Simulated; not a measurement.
# Ni4Te6Zr2, r2SCAN with spin-orbit coupling: a self-consistent calculation at fixed positions

Program: an electronic-structure code (development build), plane waves with its own PAW datasets. The cell is a known structure type with other elements put in, then strained and with its atoms displaced. It was generated, and needn't be a real material.

## Input

Lengths are in Å, energies in eV and positions fractional. Keys for the starting density, mixing and convergence are left out.

```yaml
crystal:
  lattice:
    - [-0.105038, 4.053584, 0.039421]
    - [10.010629, -2.288325, -0.077222]
    - [0.928095, -0.092925, -7.122854]
  atoms:
    - { symbol: Ni, position: [0.960901, 0.901137, 0.149943] }
    - { symbol: Ni, position: [0.065526, 0.096707, 0.838447] }
    - { symbol: Te, position: [0.417527, 0.829695, 0.375956] }
    - { symbol: Te, position: [0.571077, 0.155412, 0.637758] }
    - { symbol: Te, position: [0.272752, 0.498674, 0.784905] }
    - { symbol: Te, position: [0.748103, 0.505426, 0.20998] }
    - { symbol: Ni, position: [0.286278, 0.581359, 0.41144] }
    - { symbol: Ni, position: [0.695487, 0.421293, 0.566827] }
    - { symbol: Te, position: [0.89878, 0.829121, 0.816296] }
    - { symbol: Te, position: [0.091601, 0.172269, 0.197473] }
    - { symbol: Zr, position: [0.357459, 0.718099, 0.066033] }
    - { symbol: Zr, position: [0.676462, 0.296007, 0.949492] }
kpoints:
  mp_grid: { grid: [5, 2, 3], shift: [0.5, 0.5, 0.0] }
magnetization:
  noncollinear: true
  spin_orbit: true
scf:
  occupations: { method: fermi_dirac }
hamiltonian:
  pseudopotentials: { kind: paw_fr }
  xc: r2scan
basis:
  ecutwfc: 500
```

## Result

- Free energy: -73661.1044 eV per cell, -6138.4254 eV per atom (its zero depends on the PAW datasets)
- Energy extrapolated to zero smearing: -73660.9209 eV per cell
- Valence electrons: 192
- k-points at the start of the run: 15
- Spin: spinor wavefunctions, with every site's spin moment under 0.01 μB

Electrons near each atom are the smooth valence density's integral over a sphere (radii in Å: Ni 1.38, Te 1.40, Zr 1.40). The spheres may overlap, only waves up to 11 Å⁻¹ are summed, and the values aren't ionic charges.

| Atom | Electrons |
|---|---|
| Ni 1 | 17.57 |
| Ni 2 | 17.60 |
| Te 3 | 14.28 |
| Te 4 | 14.23 |
| Te 5 | 14.20 |
| Te 6 | 14.27 |
| Ni 7 | 17.67 |
| Ni 8 | 17.50 |
| Te 9 | 14.24 |
| Te 10 | 14.17 |
| Zr 11 | 10.12 |
| Zr 12 | 9.98 |

Long-wave Fourier components of the smooth valence density, as its integral over the cell times exp(-iG·r), in electrons:

| h k l | d, Å | Re | Im |
|---|---|---|---|
| 0 1 0 | 9.858 | -7.57 | 1.75 |
| 0 0 1 | 7.116 | 5.82 | -1.82 |
| 0 1 1 | 6.176 | 50.7 | 4.01 |
| 0 1 -1 | 5.435 | 0.20 | -2.49 |
| 0 2 0 | 4.929 | 12.0 | -0.39 |
| 0 2 1 | 4.333 | -8.81 | 4.74 |
| 1 -1 0 | 4.005 | 15.0 | -1.55 |
| 1 0 0 | 3.928 | 8.69 | -2.07 |
| 0 2 -1 | 3.819 | -18.4 | 0.13 |
| 1 -1 -1 | 3.561 | 25.4 | -4.15 |
| 0 0 2 | 3.558 | -21.0 | 1.28 |
| 1 -2 0 | 3.526 | 47.1 | -0.39 |
| 0 1 2 | 3.500 | -32.4 | -0.79 |
| 1 0 1 | 3.451 | 27.0 | -1.04 |

A later search on this cell and these settings reached a lower state, so the state above isn't the ground state.
